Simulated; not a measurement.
# BiRb2KF6, r2SCAN: a self-consistent calculation at fixed positions

Program: an electronic-structure code (development build), plane waves with its own PAW datasets. The cell is a known structure type with other elements put in, then strained and with its atoms displaced. It was generated, and needn't be a real material.

## Input

Lengths are in Å, energies in eV and positions fractional. Keys for the starting density, mixing and convergence are left out.

```yaml
crystal:
  lattice:
    - [0.069142, 4.450806, 4.65427]
    - [4.540925, 0.040685, 4.682726]
    - [4.534813, 4.473151, 0.046798]
  atoms:
    - { symbol: Bi, position: [0.989628, 0.004783, 0.000112] }
    - { symbol: Rb, position: [0.246101, 0.261873, 0.25068] }
    - { symbol: Rb, position: [0.757486, 0.74615, 0.743415] }
    - { symbol: K, position: [0.508977, 0.491282, 0.489859] }
    - { symbol: F, position: [0.748147, 0.252239, 0.240178] }
    - { symbol: F, position: [0.241384, 0.737297, 0.24602] }
    - { symbol: F, position: [0.249718, 0.745695, 0.773711] }
    - { symbol: F, position: [0.764311, 0.229999, 0.746141] }
    - { symbol: F, position: [0.228942, 0.229282, 0.774871] }
    - { symbol: F, position: [0.749936, 0.776323, 0.231825] }
kpoints:
  mp_grid: { grid: [4, 4, 4], shift: [0.5, 0.0, 0.0] }
magnetization:
  spin_polarized: false
scf:
  occupations: { method: fermi_dirac, width: 0.0137 }
  lower_state_search: "off"
hamiltonian:
  pseudopotentials: { kind: paw }
  xc: r2scan
basis:
  ecutwfc: 500
```

## Result

- Free energy: -25377.9058 eV per cell, -2537.7906 eV per atom (its zero depends on the PAW datasets)
- Energy extrapolated to zero smearing: -25377.9058 eV per cell
- Valence electrons: 84
- k-points at the start of the run: 32
- Spin: not polarised

Electrons near each atom are the smooth valence density's integral over a sphere (radii in Å: Bi 1.40, Rb 1.40, K 1.40, F 0.96). The spheres may overlap, only waves up to 11 Å⁻¹ are summed, and the values aren't ionic charges.

| Atom | Electrons |
|---|---|
| Bi 1 | 12.84 |
| Rb 2 | 7.44 |
| Rb 3 | 7.44 |
| K 4 | 8.11 |
| F 5 | 6.76 |
| F 6 | 6.75 |
| F 7 | 6.74 |
| F 8 | 6.76 |
| F 9 | 6.74 |
| F 10 | 6.74 |

Long-wave Fourier components of the smooth valence density, as its integral over the cell times exp(-iG·r), in electrons:

| h k l | d, Å | Re | Im |
|---|---|---|---|
| 1 1 1 | 5.288 | 7.71 | -0.01 |
| 0 1 0 | 5.224 | 5.62 | -0.69 |
| 0 0 1 | 5.218 | 7.20 | -0.59 |
| 1 0 0 | 5.182 | 6.48 | 1.15 |
| 1 1 0 | 4.645 | 18.6 | 1.49 |
| 0 1 1 | 4.503 | 18.1 | 2.15 |
| 1 0 1 | 4.441 | 18.0 | 0.66 |
| 1 2 1 | 3.260 | 11.6 | 2.88 |
| 2 1 1 | 3.216 | 11.6 | -1.80 |
| 1 0 -1 | 3.207 | 11.6 | -2.40 |
| 0 1 -1 | 3.204 | 11.7 | -1.05 |
| 1 1 2 | 3.184 | 11.5 | 0.31 |
| 1 -1 0 | 3.140 | 10.9 | 2.66 |
| 2 2 1 | 2.801 | 0.93 | 0.19 |

This state isn't known to be the ground state.
